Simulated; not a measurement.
# Hg2GeRb4, r2SCAN: a self-consistent calculation at fixed positions

Program: an electronic-structure code (development build), plane waves with its own PAW datasets. The cell is disordered. It was generated, and needn't be a real material.

## Input

Lengths are in Å, energies in eV and positions fractional. Keys for the starting density, mixing and convergence are left out.

```yaml
crystal:
  lattice:
    - [7.41733, 0.377615, -0.722174]
    - [0.065352, 6.330143, -0.056563]
    - [0.363235, -0.859801, 6.300822]
  atoms:
    - { symbol: Hg, position: [0.852397, 0.882296, 0.974522] }
    - { symbol: Ge, position: [0.145437, 0.98748, 0.764558] }
    - { symbol: Rb, position: [0.439294, 0.585665, 0.535683] }
    - { symbol: Rb, position: [0.694759, 0.398236, 0.017079] }
    - { symbol: Rb, position: [0.962157, 0.530903, 0.552133] }
    - { symbol: Rb, position: [0.69788, 0.042749, 0.45917] }
    - { symbol: Hg, position: [0.184329, 0.615392, 0.031653] }
kpoints:
  mp_grid: { grid: [3, 3, 3], shift: [0.0, 0.5, 0.5] }
magnetization:
  spin_polarized: false
scf:
  occupations: { method: fermi_dirac }
  lower_state_search: "off"
hamiltonian:
  pseudopotentials: { kind: paw }
  xc: r2scan
basis:
  ecutwfc: 500
```

## Result

- Free energy: -45068.7616 eV per cell, -6438.3945 eV per atom (its zero depends on the PAW datasets)
- Energy extrapolated to zero smearing: -45068.6892 eV per cell
- Valence electrons: 90
- k-points at the start of the run: 14
- Spin: not polarised

Electrons near each atom are the smooth valence density's integral over a sphere (radii in Å: Hg 1.40, Ge 1.40, Rb 1.40). The spheres may overlap, only waves up to 11 Å⁻¹ are summed, and the values aren't ionic charges.

| Atom | Electrons |
|---|---|
| Hg 1 | 18.64 |
| Ge 2 | 12.62 |
| Rb 3 | 7.47 |
| Rb 4 | 7.48 |
| Rb 5 | 7.49 |
| Rb 6 | 7.48 |
| Hg 7 | 18.56 |

Long-wave Fourier components of the smooth valence density, as its integral over the cell times exp(-iG·r), in electrons:

| h k l | d, Å | Re | Im |
|---|---|---|---|
| 1 0 0 | 7.442 | 21.9 | 0.63 |
| 0 0 1 | 6.300 | 22.9 | 13.4 |
| 0 1 0 | 6.256 | 0.71 | 23.8 |
| 1 1 0 | 4.926 | 16.3 | 25.0 |
| 1 0 -1 | 4.900 | 10.0 | -10.6 |
| 0 1 -1 | 4.789 | 3.62 | 3.19 |
| 1 0 1 | 4.722 | 22.8 | 7.31 |
| 1 -1 0 | 4.662 | 0.71 | 1.64 |
| 1 1 -1 | 4.164 | -1.65 | 16.0 |
| 0 1 1 | 4.156 | -1.11 | 26.3 |
| 1 -1 1 | 3.903 | 15.0 | 7.79 |
| 2 0 0 | 3.721 | -16.7 | -7.69 |
| 1 1 1 | 3.648 | 17.5 | 25.3 |
| 1 -1 -1 | 3.610 | -5.59 | -13.4 |

This state isn't known to be the ground state.
